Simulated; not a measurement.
# NbRbP2S7, r2SCAN: a self-consistent calculation at fixed positions

Program: an electronic-structure code (development build), plane waves with its own PAW datasets. The cell is a known structure type with other elements put in, then strained and with its atoms displaced. It was generated, and needn't be a real material.

## Input

Lengths are in Å, energies in eV and positions fractional. Keys for the starting density, mixing and convergence are left out.

```yaml
crystal:
  lattice:
    - [4.221953, 4.703741, -0.007436]
    - [4.191467, -4.676658, 0.44987]
    - [0.540581, 0.300702, -6.417248]
  atoms:
    - { symbol: Nb, position: [0.503468, 0.494976, 0.992981] }
    - { symbol: Rb, position: [0.082922, 0.896778, 0.505994] }
    - { symbol: P, position: [0.0213, 0.328091, 0.929776] }
    - { symbol: P, position: [0.622096, 0.956887, 0.084829] }
    - { symbol: S, position: [0.819168, 0.454676, 0.740433] }
    - { symbol: S, position: [0.568187, 0.194947, 0.203546] }
    - { symbol: S, position: [0.498973, 0.836889, 0.80103] }
    - { symbol: S, position: [0.166695, 0.509205, 0.161804] }
    - { symbol: S, position: [0.34547, 0.357644, 0.730971] }
    - { symbol: S, position: [0.613441, 0.703587, 0.285057] }
    - { symbol: S, position: [0.979709, 0.00183, 0.949326] }
kpoints:
  mp_grid: { grid: [3, 3, 3], shift: [0.0, 0.5, 0.0] }
magnetization:
  spin_polarized: false
scf:
  occupations: { method: fermi_dirac, width: 0.1212 }
  lower_state_search: "off"
hamiltonian:
  pseudopotentials: { kind: paw }
  xc: r2scan
basis:
  ecutwfc: 500
```

## Result

- Free energy: -15704.2910 eV per cell, -1427.6628 eV per atom (its zero depends on the PAW datasets)
- Energy extrapolated to zero smearing: -15704.1768 eV per cell
- Valence electrons: 74
- k-points at the start of the run: 14
- Spin: not polarised

Electrons near each atom are the smooth valence density's integral over a sphere (radii in Å: Nb 1.40, Rb 1.40, P 1.39, S 1.32). The spheres may overlap, only waves up to 11 Å⁻¹ are summed, and the values aren't ionic charges.

| Atom | Electrons |
|---|---|
| Nb 1 | 11.86 |
| Rb 2 | 7.48 |
| P 3 | 5.27 |
| P 4 | 5.90 |
| S 5 | 5.46 |
| S 6 | 5.99 |
| S 7 | 5.41 |
| S 8 | 5.60 |
| S 9 | 5.58 |
| S 10 | 5.53 |
| S 11 | 5.49 |

Long-wave Fourier components of the smooth valence density, as its integral over the cell times exp(-iG·r), in electrons:

| h k l | d, Å | Re | Im |
|---|---|---|---|
| 0 0 1 | 6.415 | 19.0 | 2.91 |
| 1 0 0 | 6.260 | -10.1 | 0.77 |
| 0 1 0 | 6.254 | -8.31 | 0.96 |
| 1 0 1 | 4.689 | -8.49 | 7.30 |
| 1 -1 0 | 4.674 | 11.0 | 3.59 |
| 0 1 -1 | 4.571 | -12.3 | -3.78 |
| 0 1 1 | 4.390 | -6.45 | -7.97 |
| 1 0 -1 | 4.297 | -12.1 | -0.48 |
| 1 1 0 | 4.210 | 7.58 | 0.81 |
| 1 -1 1 | 3.962 | 6.37 | 13.3 |
| 1 -1 -1 | 3.617 | 2.86 | 7.51 |
| 1 1 1 | 3.572 | 9.28 | 2.55 |
| 1 1 -1 | 3.470 | -4.00 | -0.19 |
| 0 0 2 | 3.207 | 1.54 | -0.39 |

This state isn't known to be the ground state.
